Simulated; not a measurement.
# Na2, LC-ωPBE: a self-consistent calculation at fixed positions

Program: an electronic-structure code (development build), plane waves with its own PAW datasets. The system is an isolated atom, molecule or cluster in a periodic box.

## Input

Lengths are in Å, energies in eV and positions fractional. Keys for the starting density, mixing and convergence are left out.

```yaml
crystal:
  lattice:
    - [11.629594, 0.0, 0.0]
    - [0.0, 13.196003, 0.0]
    - [0.0, 0.0, 11.483604]
  atoms:
    - { symbol: Na, position: [0.469199621, 0.611534472, 0.46663647], spin: 1.0 }
    - { symbol: Na, position: [0.530800379, 0.388465528, 0.53336353], spin: 1.0 }
kpoints:
  mp_grid: { grid: [1, 1, 1], shift: [0, 0, 0] }
magnetization:
  spin_polarized: true
scf:
  occupations: { method: fermi_dirac }
hamiltonian:
  pseudopotentials: { kind: paw }
  xc: lc_wpbe
basis:
  ecutwfc: 420
```

## Result

- Free energy: -2973.7809 eV per cell, -1486.8905 eV per atom (its zero depends on the PAW datasets)
- Valence electrons: 18
- k-points at the start of the run: 1
- Spin: collinear, with every site's spin moment under 0.01 μB

Electrons near each atom are the smooth valence density's integral over a sphere (radii in Å: Na 1.40). The spheres may overlap, only waves up to 11 Å⁻¹ are summed, and the values aren't ionic charges.

| Atom | Electrons |
|---|---|
| Na 1 | 8.18 |
| Na 2 | 8.18 |

Long-wave Fourier components of the smooth valence density, as its integral over the cell times exp(-iG·r), in electrons:

| h k l | d, Å | Re | Im |
|---|---|---|---|
| 0 1 0 | 13.196 | -13.6 | 0.00 |
| 1 0 0 | 11.630 | -17.0 | 0.00 |
| 0 0 1 | 11.484 | -17.0 | 0.00 |
| 1 1 0 | 8.725 | 14.9 | 0.00 |
| 1 -1 0 | 8.725 | 10.9 | 0.00 |
| 0 1 1 | 8.663 | 15.0 | 0.00 |
| 0 1 -1 | 8.663 | 10.7 | 0.00 |
| 1 0 1 | 8.171 | 15.5 | 0.00 |
| 1 0 -1 | 8.171 | 16.8 | 0.00 |
| 1 1 1 | 6.947 | -15.7 | 0.00 |
| 1 1 -1 | 6.947 | -12.5 | 0.00 |
| 1 -1 1 | 6.947 | -7.77 | 0.00 |
| 1 -1 -1 | 6.947 | -12.9 | 0.00 |
| 0 2 0 | 6.598 | 3.28 | 0.00 |

This state isn't known to be the ground state.
